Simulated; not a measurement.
# InP, PBE: a self-consistent calculation at fixed positions

Program: an electronic-structure code (development build), plane waves with its own PAW datasets. The cell is a known structure type with other elements put in, then strained and with its atoms displaced. It was generated, and needn't be a real material.

## Input

Lengths are in Å, energies in eV and positions fractional. Keys for the starting density, mixing and convergence are left out.

```yaml
crystal:
  lattice:
    - [0.001822, 3.007776, 2.911758]
    - [2.988165, -0.051541, 2.965121]
    - [2.916064, 2.989038, 0.02056]
  atoms:
    - { symbol: In, position: [0.965493, 0.008079, 0.017067] }
    - { symbol: P, position: [0.325503, 0.216495, 0.225803] }
kpoints:
  mp_grid: { grid: [5, 5, 5], shift: [0.5, 0.5, 0.0] }
magnetization:
  spin_polarized: false
scf:
  occupations: { method: fermi_dirac }
  lower_state_search: "off"
hamiltonian:
  pseudopotentials: { kind: paw }
  xc: pbe
basis:
  ecutwfc: 420
```

## Result

- Free energy: -6353.1523 eV per cell, -3176.5762 eV per atom (its zero depends on the PAW datasets)
- Energy extrapolated to zero smearing: -6353.1522 eV per cell
- Valence electrons: 18
- k-points at the start of the run: 63
- Spin: not polarised

Electrons near each atom are the smooth valence density's integral over a sphere (radii in Å: In 1.40, P 1.39). The spheres may overlap, only waves up to 11 Å⁻¹ are summed, and the values aren't ionic charges.

| Atom | Electrons |
|---|---|
| In 1 | 11.63 |
| P 2 | 4.67 |

Long-wave Fourier components of the smooth valence density, as its integral over the cell times exp(-iG·r), in electrons:

| h k l | d, Å | Re | Im |
|---|---|---|---|
| 0 1 0 | 3.494 | 8.98 | -2.79 |
| 1 1 1 | 3.416 | 8.59 | 2.81 |
| 1 0 0 | 3.410 | 7.03 | -0.35 |
| 0 0 1 | 3.382 | 8.57 | -3.15 |
| 1 0 1 | 3.023 | 5.80 | 1.42 |
| 0 1 1 | 2.950 | 5.72 | -1.79 |
| 1 1 0 | 2.927 | 5.64 | 1.66 |
| 1 -1 0 | 2.136 | 5.37 | 1.11 |
| 0 1 -1 | 2.114 | 5.62 | 0.32 |
| 1 2 1 | 2.104 | 5.58 | 0.08 |
| 2 1 1 | 2.092 | 5.18 | 1.17 |
| 1 1 2 | 2.087 | 5.47 | -0.23 |
| 1 0 -1 | 2.052 | 4.93 | 1.39 |
| 1 -1 1 | 1.835 | 4.03 | 0.67 |

This state isn't known to be the ground state.
